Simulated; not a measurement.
# Cu2TiTbN, PBE +U: a self-consistent calculation at fixed positions

Program: an electronic-structure code (development build), plane waves with its own PAW datasets. The cell is a crystal's, with a point defect. It was generated, and needn't be a real material.

## Input

Lengths are in Å, energies in eV and positions fractional. Keys for the starting density, mixing and convergence are left out.

```yaml
crystal:
  lattice:
    - [-0.149917, 3.380539, 3.164088]
    - [3.281652, -0.01838, 3.032551]
    - [3.292151, 3.259501, -0.028879]
  atoms:
    - { symbol: Cu, position: [0.262679, 0.245226, 0.25672], spin: 1, spin_axis: [0.71061, 0.70356, -0.00623] }
    - { symbol: Cu, position: [0.747143, 0.746954, 0.745356], spin: -1, spin_axis: [0.71061, 0.70356, -0.00623] }
    - { symbol: Ti, position: [0.01082, 0.013294, 0.989598], spin: 1, spin_axis: [0.71061, 0.70356, -0.00623] }
    - { symbol: Tb, position: [0.49511, 0.507688, 0.507403], spin: -6, spin_axis: [0.71061, 0.70356, -0.00623] }
    - { symbol: "N", position: [0.509341, 0.016311, 0.005825] }
kpoints:
  mp_grid: { grid: [5, 5, 5], shift: [0.5, 0.5, 0.5] }
magnetization:
  noncollinear: true
  spin_orbit: false
scf:
  occupations: { method: fermi_dirac }
hamiltonian:
  pseudopotentials: { kind: paw }
  xc: pbe
  hubbard:
    sites:
      - { species: Cu, l: d, u_eff: 2.55 }
      - { species: Tb, l: f, u_eff: 2.34 }
      - { species: Ti, l: d, u_eff: 1.27 }
    projectors: all-electron-ortho-atomic
basis:
  ecutwfc: 420
```

## Result

- Free energy: -26075.3105 eV per cell, -5215.0621 eV per atom (its zero depends on the PAW datasets)
- Energy extrapolated to zero smearing: -26075.2529 eV per cell
- Valence electrons: 74
- k-points at the start of the run: 125
- Spin: spinor wavefunctions
- Total spin moment of the cell: about (-5.1, -5.3, -0.1) μB

Electrons near each atom are the smooth valence density's integral over a sphere (radii in Å: Cu 1.40, Ti 1.40, Tb 1.40, N 1.02). The spheres may overlap, only waves up to 11 Å⁻¹ are summed, and the values aren't ionic charges. The spin moments are the program's own, under a smooth weight round each atom that overlaps its neighbours', so an atom can show some of a neighbour's spin and they needn't add up to the total.

| Atom | Electrons | Spin moment (x, y, z), μB |
|---|---|---|
| Cu 1 | 19.65 | -0.04, -0.04, 0.00 |
| Cu 2 | 19.20 | -0.04, -0.04, 0.00 |
| Ti 3 | 10.78 | -0.58, -0.59, 0.00 |
| Tb 4 | 17.09 | -4.05, -4.17, -0.04 |
| N 5 | 5.36 | -0.08, -0.08, 0.00 |

Eigenvalues of the Hubbard occupation matrices (spin and orbital together):

- Cu 1 3d: 0.90 0.90 0.96 0.97 0.97 0.97 0.98 0.98 0.98 0.99
- Cu 2 3d: 0.92 0.93 0.97 0.97 0.97 0.97 0.98 0.98 0.98 0.99
- Ti 3 3d: 0.07 0.11 0.18 0.22 0.23 0.25 0.27 0.34 0.49 0.65
- Tb 4 4f: 0.01 0.01 0.01 0.01 0.02 0.06 0.99 0.99 1.00 1.00 1.00 1.00 1.00 1.00

Long-wave Fourier components of the smooth valence density, as its integral over the cell times exp(-iG·r), in electrons:

| h k l | d, Å | Re | Im |
|---|---|---|---|
| 1 0 0 | 3.921 | -10.6 | -0.72 |
| 0 0 1 | 3.737 | -2.26 | 1.07 |
| 0 1 0 | 3.710 | -0.97 | -0.45 |
| 1 1 1 | 3.693 | -6.18 | 0.86 |
| 0 1 1 | 3.357 | -6.50 | -2.40 |
| 1 0 1 | 3.326 | -13.7 | 1.27 |
| 1 1 0 | 3.109 | -13.8 | -0.60 |
| 1 -1 0 | 2.412 | 38.4 | -0.72 |
| 1 0 -1 | 2.338 | 37.5 | -0.61 |
| 1 1 2 | 2.316 | 37.2 | -0.96 |
| 2 1 1 | 2.306 | 42.2 | -2.94 |
| 0 1 -1 | 2.237 | 41.1 | -0.23 |
| 1 2 1 | 2.228 | 36.1 | -0.84 |
| 1 -1 -1 | 2.066 | -4.72 | -1.44 |

This state isn't known to be the ground state. An open f shell has many self-consistent states, and a run often ends in a higher one.
